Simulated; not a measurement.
# Se4CdP, PBE: a self-consistent calculation at fixed positions

Program: an electronic-structure code (development build), plane waves with its own PAW datasets. The cell is a known structure type with other elements put in, at an estimated volume. It was generated, and needn't be a real material.

## Input

Lengths are in Å, energies in eV and positions fractional. Keys for the starting density, mixing and convergence are left out.

```yaml
crystal:
  lattice:
    - [0.0, 5.860949, 0.0]
    - [5.860949, 0.0, 0.0]
    - [2.930474, 2.930474, -4.720654]
  atoms:
    - { symbol: Se, position: [0.3691, 0.4359, 0.7396] }
    - { symbol: Se, position: [0.5641, 0.1087, 0.2604] }
    - { symbol: Se, position: [0.8913, 0.8245, 0.7396] }
    - { symbol: Se, position: [0.1755, 0.6309, 0.2604] }
    - { symbol: Cd, position: [0.0, 0.0, 0.0] }
    - { symbol: P, position: [0.25, 0.75, 0.5] }
kpoints:
  mp_grid: { grid: [4, 4, 4], shift: [0.0, 0.0, 0.5] }
magnetization:
  spin_polarized: false
scf:
  occupations: { method: fermi_dirac }
  lower_state_search: "off"
hamiltonian:
  pseudopotentials: { kind: paw }
  xc: pbe
basis:
  ecutwfc: 420
```

## Result

- Free energy: -30886.8627 eV per cell, -5147.8104 eV per atom (its zero depends on the PAW datasets)
- Energy extrapolated to zero smearing: -30886.7832 eV per cell
- Valence electrons: 89
- k-points at the start of the run: 12
- Spin: not polarised

Electrons near each atom are the smooth valence density's integral over a sphere (radii in Å: Se 1.40, Cd 1.40, P 1.39). The spheres may overlap, only waves up to 11 Å⁻¹ are summed, and the values aren't ionic charges.

| Atom | Electrons |
|---|---|
| Se 1 | 15.10 |
| Se 2 | 15.10 |
| Se 3 | 15.10 |
| Se 4 | 15.10 |
| Cd 5 | 18.84 |
| P 6 | 5.53 |

Long-wave Fourier components of the smooth valence density, as its integral over the cell times exp(-iG·r), in electrons:

| h k l | d, Å | Re | Im |
|---|---|---|---|
| 0 1 0 | 4.979 | 11.8 | 11.5 |
| 0 1 1 | 4.979 | 11.8 | -11.5 |
| 1 0 0 | 4.979 | 11.8 | -11.5 |
| 1 0 1 | 4.979 | 11.8 | 11.5 |
| 0 0 1 | 4.721 | 9.91 | 0.00 |
| 1 -1 0 | 4.144 | 11.9 | 0.00 |
| 1 1 1 | 4.144 | 11.9 | 0.00 |
| 1 1 0 | 3.114 | 15.7 | 41.6 |
| 1 -1 1 | 3.114 | 15.7 | 41.6 |
| 1 -1 -1 | 3.114 | 15.7 | -41.6 |
| 1 1 2 | 3.114 | 15.7 | -41.6 |
| 0 2 1 | 2.930 | -22.7 | 0.00 |
| 2 0 1 | 2.930 | -22.7 | 0.00 |
| 0 1 -1 | 2.773 | 17.0 | 4.16 |

This state isn't known to be the ground state.
